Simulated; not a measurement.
# P2Co2Nb8, PBE: a self-consistent calculation at fixed positions

Program: an electronic-structure code (development build), plane waves with its own PAW datasets. The cell is strained, with displaced atoms. It was generated, and needn't be a real material.

## Input

Lengths are in Å, energies in eV and positions fractional. Keys for the starting density, mixing and convergence are left out.

```yaml
crystal:
  lattice:
    - [6.472468, -0.132289, 0.040317]
    - [-0.132289, 6.245437, 0.017883]
    - [0.032923, 0.014604, 5.035989]
  atoms:
    - { symbol: P, position: [0.488681, 0.50096, 0.224426] }
    - { symbol: P, position: [0.503038, 0.464519, 0.750889] }
    - { symbol: Co, position: [0.008635, 0.017332, 0.261775] }
    - { symbol: Co, position: [0.005836, 0.983472, 0.733424] }
    - { symbol: Nb, position: [0.16532, 0.652603, 0.000546] }
    - { symbol: Nb, position: [0.323216, 0.138909, 0.992315] }
    - { symbol: Nb, position: [0.843947, 0.319961, 0.005232] }
    - { symbol: Nb, position: [0.666601, 0.821445, 0.986973] }
    - { symbol: Nb, position: [0.146987, 0.321328, 0.52412] }
    - { symbol: Nb, position: [0.343706, 0.829838, 0.514216] }
    - { symbol: Nb, position: [0.864727, 0.667955, 0.505282] }
    - { symbol: Nb, position: [0.62322, 0.143704, 0.507244] }
kpoints:
  mp_grid: { grid: [3, 3, 4], shift: [0.5, 0.5, 0.0] }
magnetization:
  spin_polarized: false
scf:
  occupations: { method: fermi_dirac }
  lower_state_search: "off"
hamiltonian:
  pseudopotentials: { kind: paw }
  xc: pbe
basis:
  ecutwfc: 420
```

## Result

- Free energy: -48185.7504 eV per cell, -4015.4792 eV per atom (its zero depends on the PAW datasets)
- Energy extrapolated to zero smearing: -48185.5589 eV per cell
- Valence electrons: 148
- k-points at the start of the run: 19
- Spin: not polarised

Electrons near each atom are the smooth valence density's integral over a sphere (radii in Å: P 1.39, Co 1.39, Nb 1.40). The spheres may overlap, only waves up to 11 Å⁻¹ are summed, and the values aren't ionic charges.

| Atom | Electrons |
|---|---|
| P 1 | 4.89 |
| P 2 | 4.98 |
| Co 3 | 17.09 |
| Co 4 | 17.19 |
| Nb 5 | 11.28 |
| Nb 6 | 11.39 |
| Nb 7 | 11.24 |
| Nb 8 | 11.27 |
| Nb 9 | 11.39 |
| Nb 10 | 11.36 |
| Nb 11 | 11.30 |
| Nb 12 | 11.33 |

Long-wave Fourier components of the smooth valence density, as its integral over the cell times exp(-iG·r), in electrons:

| h k l | d, Å | Re | Im |
|---|---|---|---|
| 1 0 0 | 6.468 | 25.0 | -4.34 |
| 0 1 0 | 6.241 | 26.4 | 0.28 |
| 0 0 1 | 5.036 | -1.99 | 4.21 |
| 1 -1 0 | 4.588 | 14.3 | -1.36 |
| 1 1 0 | 4.401 | 12.3 | -1.93 |
| 1 0 1 | 3.998 | -1.11 | 0.47 |
| 1 0 -1 | 3.949 | -2.49 | 1.52 |
| 0 1 1 | 3.931 | -6.26 | 0.43 |
| 0 1 -1 | 3.907 | -1.53 | -0.83 |
| 1 -1 1 | 3.399 | 1.84 | 2.26 |
| 1 -1 -1 | 3.384 | -2.95 | 1.89 |
| 1 1 1 | 3.335 | -2.41 | -4.83 |
| 1 1 -1 | 3.292 | 3.53 | -0.70 |
| 2 0 0 | 3.234 | 10.2 | -2.70 |

This state isn't known to be the ground state.
